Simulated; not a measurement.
# Tl2Be2, a composed functional: a self-consistent calculation at fixed positions

Program: an electronic-structure code (development build), plane waves with its own PAW datasets. The cell is a known structure type with other elements put in, at an estimated volume. It was generated, and needn't be a real material.

## Input

Lengths are in Å, energies in eV and positions fractional. Keys for the starting density, mixing and convergence are left out.

```yaml
crystal:
  lattice:
    - [4.540265, 0.0, 0.0]
    - [0.0, 4.540265, 0.0]
    - [0.0, 0.0, 3.885692]
  atoms:
    - { symbol: Tl, position: [0.5, 0.5, 0.0] }
    - { symbol: Be, position: [0.0, 0.5, 0.5] }
    - { symbol: Be, position: [0.5, 0.0, 0.5] }
    - { symbol: Tl, position: [0.0, 0.0, 0.0] }
kpoints:
  mp_grid: { grid: [4, 4, 5], shift: [0.5, 0.5, 0.5] }
magnetization:
  spin_polarized: false
scf:
  occupations: { method: gaussian, width: 0.0678 }
  lower_state_search: "off"
hamiltonian:
  pseudopotentials: { kind: paw }
  xc: { exchange: pbe, correlation: lyp }
basis:
  ecutwfc: 420
```

## Result

- Free energy: -23039.3570 eV per cell, -5759.8392 eV per atom (its zero depends on the PAW datasets)
- Energy extrapolated to zero smearing: -23039.3520 eV per cell
- Valence electrons: 30
- k-points at the start of the run: 9
- Spin: not polarised

Electrons near each atom are the smooth valence density's integral over a sphere (radii in Å: Tl 1.40, Be 1.31). The spheres may overlap, only waves up to 11 Å⁻¹ are summed, and the values aren't ionic charges.

| Atom | Electrons |
|---|---|
| Tl 1 | 11.35 |
| Be 2 | 1.32 |
| Be 3 | 1.32 |
| Tl 4 | 11.35 |

Long-wave Fourier components of the smooth valence density, as its integral over the cell times exp(-iG·r), in electrons:

| h k l | d, Å | Re | Im |
|---|---|---|---|
| 0 0 1 | 3.886 | 15.6 | 0.00 |
| 1 1 0 | 3.211 | 13.7 | 0.00 |
| 1 -1 0 | 3.211 | 13.7 | 0.00 |
| 1 1 1 | 2.475 | 11.2 | 0.00 |
| 1 1 -1 | 2.475 | 11.2 | 0.00 |
| 1 -1 1 | 2.475 | 11.2 | 0.00 |
| 1 -1 -1 | 2.475 | 11.2 | 0.00 |
| 0 2 0 | 2.270 | 9.64 | 0.00 |
| 2 0 0 | 2.270 | 9.64 | 0.00 |
| 0 2 1 | 1.960 | 7.29 | 0.00 |
| 0 2 -1 | 1.960 | 7.29 | 0.00 |
| 2 0 1 | 1.960 | 7.29 | 0.00 |
| 2 0 -1 | 1.960 | 7.29 | 0.00 |
| 0 0 2 | 1.943 | 7.05 | 0.00 |

This state isn't known to be the ground state.
